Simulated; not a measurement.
# Ni3Mn3CoLi2O2, r2SCAN +U: a self-consistent calculation at fixed positions

Program: an electronic-structure code (development build), plane waves with its own PAW datasets. The cell is a stack of two films. It was generated, and needn't be a real material.

## Input

Lengths are in Å, energies in eV and positions fractional. Keys for the starting density, mixing and convergence are left out.

```yaml
crystal:
  lattice:
    - [3.530261, -0.05673, -0.015631]
    - [0.043808, -2.727228, -0.033607]
    - [-0.057822, 0.160987, 13.439916]
  atoms:
    - { symbol: Ni, position: [0.566302, 0.68414, 0.138807], spin: 2.0 }
    - { symbol: Ni, position: [0.564221, 0.777321, 0.299878], spin: 2.0 }
    - { symbol: Ni, position: [0.568028, 0.743357, 0.490898], spin: 2.0 }
    - { symbol: Mn, position: [0.131425, 0.333703, 0.045805], spin: 4.5 }
    - { symbol: Mn, position: [0.141284, 0.183548, 0.228965], spin: 4.5 }
    - { symbol: Mn, position: [0.105611, 0.293256, 0.396909], spin: 4.5 }
    - { symbol: Co, position: [0.511946, 0.141236, 0.921807], spin: 3.0 }
    - { symbol: Li, position: [0.554356, 0.127739, 0.714446], spin: 0.0 }
    - { symbol: Li, position: [0.088967, 0.613084, 0.736095], spin: 0.0 }
    - { symbol: O, position: [0.565629, 0.581055, 0.81425], spin: 0.0 }
    - { symbol: O, position: [0.053951, 0.129648, 0.65632], spin: 0.0 }
kpoints:
  mp_grid: { grid: [5, 7, 2], shift: [0.5, 0.0, 0.5] }
magnetization:
  spin_polarized: true
scf:
  occupations: { method: fermi_dirac }
hamiltonian:
  pseudopotentials: { kind: paw }
  xc: r2scan
  hubbard:
    projectors: all-electron-ortho-atomic
    sites:
      - { species: Co, l: d, u_eff: 2.45 }
      - { species: Mn, l: d, u_eff: 3.63 }
      - { species: Ni, l: d, u_eff: 6.16 }
basis:
  ecutwfc: 500
```

## Result

- Free energy: -35912.4866 eV per cell, -3264.7715 eV per atom (its zero depends on the PAW datasets)
- Energy extrapolated to zero smearing: -35912.4359 eV per cell
- Valence electrons: 134
- k-points at the start of the run: 35
- Spin: collinear
- Total spin moment of the cell: about 17.9 μB

Electrons near each atom are the smooth valence density's integral over a sphere (radii in Å: Ni 1.38, Mn 1.40, Co 1.39, Li 1.40, O 0.95). The spheres may overlap, only waves up to 11 Å⁻¹ are summed, and the values aren't ionic charges. The spin moments are the program's own, from other spheres that don't overlap.

| Atom | Electrons | Spin moment, μB |
|---|---|---|
| Ni 1 | 18.28 | 0.65 |
| Ni 2 | 18.48 | 0.69 |
| Ni 3 | 17.36 | 1.06 |
| Mn 4 | 14.56 | 3.90 |
| Mn 5 | 15.03 | 3.67 |
| Mn 6 | 14.49 | 4.03 |
| Co 7 | 16.62 | 2.24 |
| Li 8 | 4.19 | 0.00 |
| Li 9 | 4.69 | 0.01 |
| O 10 | 5.73 | 0.18 |
| O 11 | 5.59 | 0.29 |

Long-wave Fourier components of the smooth valence density, as its integral over the cell times exp(-iG·r), in electrons:

| h k l | d, Å | Re | Im |
|---|---|---|---|
| 0 0 1 | 13.437 | 5.39 | -35.0 |
| 0 0 2 | 6.718 | -0.37 | 7.61 |
| 0 0 3 | 4.479 | -4.70 | -1.26 |
| 1 0 0 | 3.529 | -30.0 | -5.47 |
| 1 0 -1 | 3.420 | -0.75 | -7.70 |
| 1 0 1 | 3.406 | -11.3 | -2.21 |
| 0 0 4 | 3.359 | 3.97 | 8.83 |
| 1 0 -2 | 3.135 | -1.99 | 11.5 |
| 1 0 2 | 3.114 | -5.82 | -11.1 |
| 1 0 -3 | 2.783 | 26.9 | 2.73 |
| 1 0 3 | 2.761 | 18.9 | -27.8 |
| 0 1 0 | 2.726 | -0.48 | 0.79 |
| 0 0 5 | 2.687 | -21.4 | -3.87 |
| 0 1 -1 | 2.684 | -12.6 | -19.7 |

A later search on this cell and these settings reached a state 17 meV per atom lower, so the state above isn't the ground state.
